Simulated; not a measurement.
# HOBr4, r2SCAN: a self-consistent calculation at fixed positions

Program: an electronic-structure code (development build), plane waves with its own PAW datasets. The cell is a known structure type with other elements put in, at an estimated volume. It was generated, and needn't be a real material.

## Input

Lengths are in Å, energies in eV and positions fractional. Keys for the starting density, mixing and convergence are left out.

```yaml
crystal:
  lattice:
    - [0.0, 0.0, 4.07324]
    - [4.323038, -4.323038, 2.03662]
    - [4.323038, 4.323038, -2.03662]
  atoms:
    - { symbol: H, position: [0.0, 0.0, 0.0] }
    - { symbol: O, position: [0.545, 0.0, 0.0] }
    - { symbol: Br, position: [0.3373, 0.8085, 0.3253] }
    - { symbol: Br, position: [0.1458, 0.6747, 0.8085] }
    - { symbol: Br, position: [0.8205, 0.1915, 0.6747] }
    - { symbol: Br, position: [0.012, 0.3253, 0.1915] }
kpoints:
  mp_grid: { grid: [5, 3, 3], shift: [0.5, 0.0, 0.0] }
magnetization:
  spin_polarized: false
scf:
  occupations: { method: gaussian, width: 0.0797 }
  lower_state_search: "off"
hamiltonian:
  pseudopotentials: { kind: paw }
  xc: r2scan
basis:
  ecutwfc: 500
```

## Result

- Free energy: -11746.0944 eV per cell, -1957.6824 eV per atom (its zero depends on the PAW datasets)
- Energy extrapolated to zero smearing: -11746.0688 eV per cell
- Valence electrons: 35
- k-points at the start of the run: 23
- Spin: not polarised

Electrons near each atom are the smooth valence density's integral over a sphere (radii in Å: H 0.66, O 0.95, Br 1.40). The spheres may overlap, only waves up to 11 Å⁻¹ are summed, and the values aren't ionic charges.

| Atom | Electrons |
|---|---|
| H 1 | 0.35 |
| O 2 | 5.17 |
| Br 3 | 5.73 |
| Br 4 | 5.73 |
| Br 5 | 5.73 |
| Br 6 | 5.73 |

Long-wave Fourier components of the smooth valence density, as its integral over the cell times exp(-iG·r), in electrons:

| h k l | d, Å | Re | Im |
|---|---|---|---|
| 0 0 1 | 6.114 | 5.31 | 0.00 |
| 0 1 0 | 6.114 | 5.31 | 0.00 |
| 0 1 1 | 4.323 | 2.84 | 0.00 |
| 0 1 -1 | 4.323 | 2.84 | 0.00 |
| 1 0 0 | 3.685 | 1.60 | -1.69 |
| 1 0 -1 | 3.685 | 1.60 | -1.69 |
| 1 1 0 | 3.685 | 1.60 | -1.69 |
| 1 1 -1 | 3.685 | 1.60 | -1.69 |
| 0 0 2 | 3.057 | -2.79 | 0.00 |
| 0 2 0 | 3.057 | -2.79 | 0.00 |
| 1 0 1 | 2.804 | -4.21 | 1.52 |
| 1 0 -2 | 2.804 | -10.8 | 5.11 |
| 1 1 1 | 2.804 | -10.8 | 5.11 |
| 1 1 -2 | 2.804 | -4.20 | 1.52 |

This state isn't known to be the ground state.
